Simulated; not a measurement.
# Bi2O4I, PBE: a self-consistent calculation at fixed positions

Program: an electronic-structure code (development build), plane waves with its own PAW datasets. The cell is a crystal's, with a point defect. It was generated, and needn't be a real material.

## Input

Lengths are in Å, energies in eV and positions fractional. Keys for the starting density, mixing and convergence are left out.

```yaml
crystal:
  lattice:
    - [3.887835, 0.056879, 0.076361]
    - [0.056879, 4.10877, 0.103984]
    - [0.18429, 0.250954, 9.810526]
  atoms:
    - { symbol: Bi, position: [0.48148, 0.526713, 0.743677] }
    - { symbol: Bi, position: [0.47165, 0.476902, 0.270029] }
    - { symbol: O, position: [0.47514, 0.982211, 0.835416] }
    - { symbol: O, position: [0.034186, 0.48099, 0.843667] }
    - { symbol: O, position: [0.527395, 0.009227, 0.164786] }
    - { symbol: O, position: [0.008243, 0.487194, 0.155818] }
    - { symbol: I, position: [0.026499, 0.987371, 0.478916] }
kpoints:
  mp_grid: { grid: [5, 5, 2], shift: [0.0, 0.5, 0.5] }
magnetization:
  spin_polarized: false
scf:
  occupations: { method: fermi_dirac }
  lower_state_search: "off"
hamiltonian:
  pseudopotentials: { kind: paw }
  xc: pbe
basis:
  ecutwfc: 420
```

## Result

- Free energy: -34566.7669 eV per cell, -4938.1096 eV per atom (its zero depends on the PAW datasets)
- Energy extrapolated to zero smearing: -34566.6251 eV per cell
- Valence electrons: 71
- k-points at the start of the run: 25
- Spin: not polarised

Electrons near each atom are the smooth valence density's integral over a sphere (radii in Å: Bi 1.40, O 0.95, I 1.40). The spheres may overlap, only waves up to 11 Å⁻¹ are summed, and the values aren't ionic charges.

| Atom | Electrons |
|---|---|
| Bi 1 | 12.86 |
| Bi 2 | 12.67 |
| O 3 | 5.43 |
| O 4 | 5.52 |
| O 5 | 5.38 |
| O 6 | 5.42 |
| I 7 | 15.08 |

Long-wave Fourier components of the smooth valence density, as its integral over the cell times exp(-iG·r), in electrons:

| h k l | d, Å | Re | Im |
|---|---|---|---|
| 0 0 1 | 9.796 | -5.53 | -2.01 |
| 0 0 2 | 4.898 | -18.0 | 5.49 |
| 0 1 0 | 4.104 | -7.23 | 0.48 |
| 1 0 0 | 3.885 | -7.04 | -6.11 |
| 0 1 1 | 3.854 | -14.1 | -2.90 |
| 0 1 -1 | 3.719 | -7.10 | 0.38 |
| 1 0 1 | 3.658 | -8.10 | -0.27 |
| 1 0 -1 | 3.566 | -10.3 | 3.19 |
| 0 0 3 | 3.265 | -23.9 | -4.80 |
| 0 1 2 | 3.226 | 25.4 | 2.27 |
| 1 0 2 | 3.100 | 29.2 | 2.29 |
| 0 1 -2 | 3.071 | 24.9 | -0.56 |
| 1 0 -2 | 2.990 | 22.9 | -0.24 |
| 1 1 0 | 2.860 | 7.31 | 1.23 |

This state isn't known to be the ground state.
